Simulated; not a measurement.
# RhSb2, a composed functional: a self-consistent calculation at fixed positions

Program: an electronic-structure code (development build), plane waves with its own PAW datasets. The cell is a known structure type with other elements put in, then strained and with its atoms displaced. It was generated, and needn't be a real material.

## Input

Lengths are in Å, energies in eV and positions fractional. Keys for the starting density, mixing and convergence are left out.

```yaml
crystal:
  lattice:
    - [4.689983, 0.041158, -0.023902]
    - [0.041158, 4.68144, 0.085377]
    - [-0.015745, 0.056243, 3.110298]
  atoms:
    - { symbol: Rh, position: [0.037996, 0.92988, 0.988137] }
    - { symbol: Sb, position: [0.054195, 0.597654, 0.495468] }
    - { symbol: Sb, position: [0.470897, 0.959052, 0.371558] }
kpoints:
  mp_grid: { grid: [4, 4, 6], shift: [0.5, 0.0, 0.5] }
magnetization:
  spin_polarized: false
scf:
  occupations: { method: gaussian, width: 0.0149 }
  lower_state_search: "off"
hamiltonian:
  pseudopotentials: { kind: paw }
  xc: { exchange: r2scan, correlation: pbe }
basis:
  ecutwfc: 500
```

## Result

- Free energy: -19408.6070 eV per cell, -6469.5357 eV per atom (its zero depends on the PAW datasets)
- Energy extrapolated to zero smearing: -19408.6067 eV per cell
- Valence electrons: 47
- k-points at the start of the run: 48
- Spin: not polarised

Electrons near each atom are the smooth valence density's integral over a sphere (radii in Å: Rh 1.40, Sb 1.40). The spheres may overlap, only waves up to 11 Å⁻¹ are summed, and the values aren't ionic charges.

| Atom | Electrons |
|---|---|
| Rh 1 | 17.16 |
| Sb 2 | 13.85 |
| Sb 3 | 13.35 |

Long-wave Fourier components of the smooth valence density, as its integral over the cell times exp(-iG·r), in electrons:

| h k l | d, Å | Re | Im |
|---|---|---|---|
| 1 0 0 | 4.689 | 13.0 | -9.35 |
| 0 1 0 | 4.679 | 14.3 | 15.7 |
| 1 1 0 | 3.342 | -2.79 | 6.16 |
| 1 -1 0 | 3.283 | -9.70 | -9.27 |
| 0 0 1 | 3.109 | -4.38 | -6.06 |
| 0 1 1 | 2.634 | 11.1 | -6.49 |
| 1 0 -1 | 2.604 | 8.08 | -4.69 |
| 1 0 1 | 2.578 | 6.13 | 7.26 |
| 0 1 -1 | 2.547 | 8.21 | 2.89 |
| 2 0 0 | 2.345 | 19.5 | -5.90 |
| 0 2 0 | 2.339 | 13.5 | 3.45 |
| 1 1 1 | 2.297 | 14.2 | 3.28 |
| 1 -1 -1 | 2.295 | 17.0 | -9.40 |
| 1 1 -1 | 2.256 | 17.9 | -6.89 |

This state isn't known to be the ground state.
